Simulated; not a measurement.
# Bi2N4Th4, a composed functional: a self-consistent calculation at fixed positions

Program: an electronic-structure code (development build), plane waves with its own PAW datasets. The cell is a known structure type with other elements put in, at an estimated volume, with no exact symmetry. It was generated, and needn't be a real material.

## Input

Lengths are in Å, energies in eV and positions fractional. Keys for the starting density, mixing and convergence are left out.

```yaml
crystal:
  lattice:
    - [0.11377445, 7.92666163, -0.11465462]
    - [4.06887279, 0.05688673, 0.00206926]
    - [2.05942192, 2.10591286, -7.01538094]
  atoms:
    - { symbol: Bi, position: [0.005721, 0.023083, 0.970725] }
    - { symbol: Bi, position: [0.499964, 0.001091, 0.993237] }
    - { symbol: "N", position: [0.11896, 0.753345, 0.485057] }
    - { symbol: "N", position: [0.621406, 0.751521, 0.505433] }
    - { symbol: "N", position: [0.378542, 0.263853, 0.501339] }
    - { symbol: "N", position: [0.883067, 0.246507, 0.495903] }
    - { symbol: Th, position: [0.18698, 0.367538, 0.293247] }
    - { symbol: Th, position: [0.686332, 0.366114, 0.30598] }
    - { symbol: Th, position: [0.328223, 0.661134, 0.659657] }
    - { symbol: Th, position: [0.821, 0.625361, 0.707339] }
kpoints:
  mp_grid: { grid: [3, 5, 3], shift: [0.5, 0.5, 0.0] }
magnetization:
  spin_polarized: false
scf:
  occupations: { method: fermi_dirac }
  lower_state_search: "off"
hamiltonian:
  pseudopotentials: { kind: paw }
  xc: { exchange: { pbe: 0.73, rpbe: 0.27 }, correlation: pbe }
basis:
  ecutwfc: 420
```

## Result

- Free energy: -79306.0318 eV per cell, -7930.6032 eV per atom (its zero depends on the PAW datasets)
- Energy extrapolated to zero smearing: -79305.9362 eV per cell
- Valence electrons: 98
- k-points at the start of the run: 23
- Spin: not polarised

Electrons near each atom are the smooth valence density's integral over a sphere (radii in Å: Bi 1.40, N 1.02, Th 1.40). The spheres may overlap, only waves up to 11 Å⁻¹ are summed, and the values aren't ionic charges.

| Atom | Electrons |
|---|---|
| Bi 1 | 12.96 |
| Bi 2 | 12.96 |
| N 3 | 4.86 |
| N 4 | 4.89 |
| N 5 | 4.95 |
| N 6 | 4.81 |
| Th 7 | 8.60 |
| Th 8 | 8.60 |
| Th 9 | 8.79 |
| Th 10 | 8.56 |

Long-wave Fourier components of the smooth valence density, as the integral over the cell of the density times exp(-iG·r), in electrons:

| h k l | d, Å | Re | Im |
|---|---|---|---|
| 1 0 0 | 7.566 | -0.30 | -0.37 |
| 0 0 1 | 6.986 | -6.58 | 1.73 |
| 1 0 1 | 6.120 | -0.37 | 2.37 |
| 1 0 -1 | 4.507 | 2.14 | -0.27 |
| 0 1 0 | 3.907 | 4.73 | -1.05 |
| 0 1 1 | 3.904 | 9.18 | 0.46 |
| 2 0 1 | 3.839 | 7.66 | 1.72 |
| 2 0 0 | 3.783 | 6.24 | 0.35 |
| 1 1 1 | 3.635 | -0.36 | -0.83 |
| 1 0 2 | 3.606 | -3.48 | 2.44 |
| 1 -1 0 | 3.555 | -0.47 | 0.93 |
| 0 0 2 | 3.493 | 18.8 | 3.39 |
| 1 1 0 | 3.394 | 0.44 | -2.52 |
| 1 -1 -1 | 3.324 | -0.09 | -1.25 |

This state isn't known to be the ground state.
